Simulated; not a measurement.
# TmSbNi, PBE +U: a self-consistent calculation at fixed positions

Program: an electronic-structure code (development build), plane waves with its own PAW datasets. The cell is a known structure type with other elements put in, at an estimated volume. It was generated, and needn't be a real material.

## Input

Lengths are in Å, energies in eV and positions fractional. Keys for the starting density, mixing and convergence are left out.

```yaml
crystal:
  lattice:
    - [0.0, 3.10780863, 3.10780863]
    - [3.10780863, 0.0, 3.10780863]
    - [3.10780863, 3.10780863, 0.0]
  atoms:
    - { symbol: Tm, position: [0.5, 0.5, 0.5] }
    - { symbol: Sb, position: [0.0, 0.0, 0.0] }
    - { symbol: Ni, position: [0.25, 0.25, 0.25] }
kpoints:
  mp_grid: { grid: [5, 5, 5], shift: [0.0, 0.0, 0.0] }
magnetization:
  spin_polarized: true
scf:
  occupations: { method: fermi_dirac }
hamiltonian:
  pseudopotentials: { kind: paw }
  xc: pbe
  hubbard:
    projectors: all-electron-ortho-atomic
    sites:
      - { species: Ni, l: d, u: 5.28, j: 0.57 }
      - { species: Tm, l: f, u: 6.33, j: 0.64 }
basis:
  ecutwfc: 420
```

## Result

- Free energy: -25235.3055 eV per cell, -8411.7685 eV per atom (its zero depends on the PAW datasets)
- Energy extrapolated to zero smearing: -25235.2887 eV per cell
- Valence electrons: 56
- k-points at the start of the run: 63 (the crystal's symmetry wasn't imposed)
- Spin: collinear
- Total spin moment of the cell: about 1.9 μB

Electrons near each atom are the smooth valence density's integral over a sphere (radii in Å: Tm 1.40, Sb 1.40, Ni 1.38). The spheres may overlap, only waves up to 11 Å⁻¹ are summed, and the values aren't ionic charges. The spin moments are the program's own, from other spheres that don't overlap.

| Atom | Electrons | Spin moment, μB |
|---|---|---|
| Tm 1 | 20.85 | 1.93 |
| Sb 2 | 13.29 | -0.01 |
| Ni 3 | 17.94 | -0.01 |

Long-wave Fourier components of the smooth valence density, as its integral over the cell times exp(-iG·r), in electrons:

| h k l | d, Å | Re | Im |
|---|---|---|---|
| 0 0 1 | 3.589 | -6.96 | -14.8 |
| 0 1 0 | 3.589 | -6.96 | -14.8 |
| 1 0 0 | 3.589 | -6.96 | -14.8 |
| 1 1 1 | 3.589 | -6.96 | 14.8 |
| 0 1 1 | 3.108 | 11.1 | 0.00 |
| 1 0 1 | 3.108 | 11.1 | 0.00 |
| 1 1 0 | 3.108 | 11.1 | 0.00 |
| 0 1 -1 | 2.198 | 30.3 | 0.00 |
| 1 0 -1 | 2.198 | 30.3 | 0.00 |
| 1 1 2 | 2.198 | 30.3 | 0.00 |
| 1 2 1 | 2.198 | 30.3 | 0.00 |
| 1 -1 0 | 2.198 | 30.3 | 0.00 |
| 2 1 1 | 2.198 | 30.3 | 0.00 |
| 0 1 2 | 1.874 | -5.34 | 9.88 |

This state isn't known to be the ground state. An open f shell has many self-consistent states, and a run often ends in a higher one.
